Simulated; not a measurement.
# Y2S4Ni2, PBE: a self-consistent calculation at fixed positions

Program: an electronic-structure code (development build), plane waves with its own PAW datasets. The cell is a known structure type with other elements put in, then strained and with its atoms displaced. It was generated, and needn't be a real material.

## Input

Lengths are in Å, energies in eV and positions fractional. Keys for the starting density, mixing and convergence are left out.

```yaml
crystal:
  lattice:
    - [1.845971, 3.496371, 0.048511]
    - [-2.055464, 3.617323, -0.01052]
    - [0.190217, 0.07068, 13.090254]
  atoms:
    - { symbol: "Y", position: [0.002584, 0.975095, 0.012547] }
    - { symbol: "Y", position: [0.953632, 0.018566, 0.504897] }
    - { symbol: S, position: [0.319239, 0.346871, 0.086042] }
    - { symbol: S, position: [0.749593, 0.655859, 0.580818] }
    - { symbol: S, position: [0.341355, 0.308498, 0.40905] }
    - { symbol: S, position: [0.661318, 0.649079, 0.907891] }
    - { symbol: Ni, position: [0.320909, 0.307535, 0.236168] }
    - { symbol: Ni, position: [0.671925, 0.654144, 0.748912] }
kpoints:
  mp_grid: { grid: [5, 5, 2], shift: [0.0, 0.0, 0.0] }
magnetization:
  spin_polarized: false
scf:
  occupations: { method: fermi_dirac }
  lower_state_search: "off"
hamiltonian:
  pseudopotentials: { kind: paw }
  xc: pbe
basis:
  ecutwfc: 420
```

## Result

- Free energy: -22990.8504 eV per cell, -2873.8563 eV per atom (its zero depends on the PAW datasets)
- Energy extrapolated to zero smearing: -22990.6348 eV per cell
- Valence electrons: 82
- k-points at the start of the run: 26
- Spin: not polarised

Electrons near each atom are the smooth valence density's integral over a sphere (radii in Å: Y 1.40, S 1.32, Ni 1.38). The spheres may overlap, only waves up to 11 Å⁻¹ are summed, and the values aren't ionic charges.

| Atom | Electrons |
|---|---|
| Y 1 | 9.17 |
| Y 2 | 9.26 |
| S 3 | 5.91 |
| S 4 | 5.70 |
| S 5 | 5.55 |
| S 6 | 5.59 |
| Ni 7 | 17.65 |
| Ni 8 | 17.51 |

Long-wave Fourier components of the smooth valence density, as its integral over the cell times exp(-iG·r), in electrons:

| h k l | d, Å | Re | Im |
|---|---|---|---|
| 0 0 1 | 13.085 | 1.26 | -0.56 |
| 0 0 2 | 6.543 | -6.16 | -4.56 |
| 0 0 3 | 4.362 | -4.41 | -1.58 |
| 1 1 0 | 3.552 | -12.3 | 0.24 |
| 0 1 0 | 3.506 | -8.15 | -1.78 |
| 1 1 1 | 3.438 | 29.4 | 2.93 |
| 1 1 -1 | 3.417 | -27.7 | -2.82 |
| 0 1 -1 | 3.405 | 29.7 | 4.14 |
| 0 1 1 | 3.369 | -31.7 | -3.21 |
| 1 0 0 | 3.331 | -6.10 | 1.65 |
| 0 0 4 | 3.271 | 31.6 | 1.97 |
| 1 0 1 | 3.253 | -32.1 | -3.89 |
| 1 0 -1 | 3.204 | 29.1 | -3.52 |
| 1 1 2 | 3.137 | 26.5 | 5.79 |

This state isn't known to be the ground state.
